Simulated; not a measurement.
# Se4Cu6K2, PBE: a self-consistent calculation at fixed positions

Program: an electronic-structure code (development build), plane waves with its own PAW datasets. The cell is a slab in vacuum. It was generated, and needn't be a real material.

## Input

Lengths are in Å, energies in eV and positions fractional. Keys for the starting density, mixing and convergence are left out.

```yaml
crystal:
  lattice:
    - [10.231939, 0.0, 0.0]
    - [2.739255, 7.674929, 0.0]
    - [0.0, 0.0, 19.79166847]
  atoms:
    - { symbol: Se, position: [0.256626, 0.357176, 0.49737114] }
    - { symbol: Se, position: [0.521505, 0.732273, 0.45991935] }
    - { symbol: Se, position: [0.914295, 0.816078, 0.4824122] }
    - { symbol: Se, position: [0.87543, 0.269883, 0.4700624] }
    - { symbol: Cu, position: [0.105708, 0.597957, 0.42947365], spin: 1.0 }
    - { symbol: Cu, position: [0.675246, 0.499614, 0.52274059], spin: 1.0 }
    - { symbol: Cu, position: [0.400704, 0.523896, 0.55023869], spin: 1.0 }
    - { symbol: Cu, position: [0.112101, 0.652001, 0.57052636], spin: 1.0 }
    - { symbol: Cu, position: [0.802236, 0.648263, 0.43321969], spin: 1.0 }
    - { symbol: Cu, position: [0.981515, 0.446924, 0.52077368], spin: 1.0 }
    - { symbol: K, position: [0.192883, 0.974757, 0.46365751] }
    - { symbol: K, position: [0.585731, 0.106144, 0.49378131] }
kpoints:
  mp_grid: { grid: [2, 3, 1], shift: [0.5, 0.5, 0.0] }
magnetization:
  spin_polarized: true
scf:
  occupations: { method: fermi_dirac, width: 0.1022 }
hamiltonian:
  pseudopotentials: { kind: paw }
  xc: pbe
efield:
  axis: 3
  dipole_correction: true
  amplitude: -0.184
basis:
  ecutwfc: 420
```

## Result

- Free energy: -64701.5331 eV per cell, -5391.7944 eV per atom (its zero depends on the PAW datasets)
- Energy extrapolated to zero smearing: -64701.4683 eV per cell
- Valence electrons: 196
- k-points at the start of the run: 3
- Spin: collinear, with every site's spin moment under 0.01 μB

Electrons near each atom are the smooth valence density's integral over a sphere (radii in Å: Se 1.40, Cu 1.40, K 1.40). The spheres may overlap, only waves up to 11 Å⁻¹ are summed, and the values aren't ionic charges.

| Atom | Electrons |
|---|---|
| Se 1 | 14.95 |
| Se 2 | 14.90 |
| Se 3 | 15.01 |
| Se 4 | 14.96 |
| Cu 5 | 18.30 |
| Cu 6 | 18.30 |
| Cu 7 | 18.08 |
| Cu 8 | 18.10 |
| Cu 9 | 18.31 |
| Cu 10 | 18.38 |
| K 11 | 7.80 |
| K 12 | 7.80 |

Long-wave Fourier components of the smooth valence density, as its integral over the cell times exp(-iG·r), in electrons:

| h k l | d, Å | Re | Im |
|---|---|---|---|
| 0 0 1 | 19.792 | -187 | -7.88 |
| 0 0 2 | 9.896 | 160 | 14.1 |
| 1 0 0 | 9.637 | 33.5 | 4.04 |
| 1 0 1 | 8.664 | -21.2 | -11.0 |
| 1 0 -1 | 8.664 | -40.5 | 1.06 |
| 0 1 0 | 7.675 | -82.1 | 34.8 |
| 1 1 0 | 7.322 | -15.9 | 12.2 |
| 0 1 1 | 7.156 | 83.5 | -36.4 |
| 0 1 -1 | 7.156 | 70.9 | -24.8 |
| 1 0 2 | 6.904 | 6.27 | 18.5 |
| 1 0 -2 | 6.904 | 41.0 | -3.61 |
| 1 1 1 | 6.867 | 7.85 | 1.94 |
| 1 1 -1 | 6.867 | 22.0 | -21.6 |
| 0 0 3 | 6.597 | -122 | -17.4 |

This state isn't known to be the ground state.
